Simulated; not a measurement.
# Gd2Ta2C3, a composed functional: a self-consistent calculation at fixed positions

Program: an electronic-structure code (development build), plane waves with its own PAW datasets. The cell is a known structure type with other elements put in, at an estimated volume. It was generated, and needn't be a real material.

## Input

Lengths are in Å, energies in eV and positions fractional. Keys for the starting density, mixing and convergence are left out.

```yaml
crystal:
  lattice:
    - [0.0, 3.425269, 0.0]
    - [6.054794, -1.712634, 0.0]
    - [2.304658, 0.0, -5.40058]
  atoms:
    - { symbol: Gd, position: [0.39147, 0.78294, 0.81937] }
    - { symbol: Gd, position: [0.60853, 0.21706, 0.18063] }
    - { symbol: Ta, position: [0.15766, 0.31532, 0.6741] }
    - { symbol: Ta, position: [0.84234, 0.68468, 0.3259] }
    - { symbol: C, position: [0.2512, 0.5024, 0.268] }
    - { symbol: C, position: [0.7488, 0.4976, 0.732] }
    - { symbol: C, position: [0.0, 0.0, 0.0] }
kpoints:
  mp_grid: { grid: [6, 3, 4], shift: [0.5, 0.0, 0.5] }
magnetization:
  spin_polarized: false
scf:
  occupations: { method: fermi_dirac }
  lower_state_search: "off"
hamiltonian:
  pseudopotentials: { kind: paw }
  xc: { exchange: { rpbe: 0.74, pbe: 0.26 }, correlation: lda }
basis:
  ecutwfc: 420
```

## Result

- Free energy: -39640.4532 eV per cell, -5662.9219 eV per atom (its zero depends on the PAW datasets)
- Energy extrapolated to zero smearing: -39640.1136 eV per cell
- Valence electrons: 74
- k-points at the start of the run: 36
- Spin: not polarised

Electrons near each atom are the smooth valence density's integral over a sphere (radii in Å: Gd 1.40, Ta 1.40, C 1.06). The spheres may overlap, only waves up to 11 Å⁻¹ are summed, and the values aren't ionic charges.

| Atom | Electrons |
|---|---|
| Gd 1 | 15.96 |
| Gd 2 | 15.96 |
| Ta 3 | 11.56 |
| Ta 4 | 11.56 |
| C 5 | 3.98 |
| C 6 | 3.98 |
| C 7 | 3.90 |

Long-wave Fourier components of the smooth valence density, as its integral over the cell times exp(-iG·r), in electrons:

| h k l | d, Å | Re | Im |
|---|---|---|---|
| 0 1 0 | 5.569 | -5.69 | 0.00 |
| 0 0 1 | 5.401 | 5.89 | 0.00 |
| 0 1 1 | 4.973 | 1.03 | 0.00 |
| 0 1 -1 | 3.286 | 16.3 | 0.00 |
| 1 0 0 | 3.274 | -6.89 | 0.00 |
| 1 -1 0 | 3.274 | -6.89 | 0.00 |
| 0 2 1 | 3.001 | -18.6 | 0.00 |
| 1 0 1 | 2.955 | 8.95 | 0.00 |
| 1 -1 -1 | 2.955 | 8.95 | 0.00 |
| 0 1 2 | 2.921 | -17.5 | 0.00 |
| 0 2 0 | 2.784 | -19.3 | 0.00 |
| 0 0 2 | 2.700 | -21.0 | 0.00 |
| 1 0 -1 | 2.667 | -21.9 | 0.00 |
| 1 -1 1 | 2.667 | -21.9 | 0.00 |

This state isn't known to be the ground state.
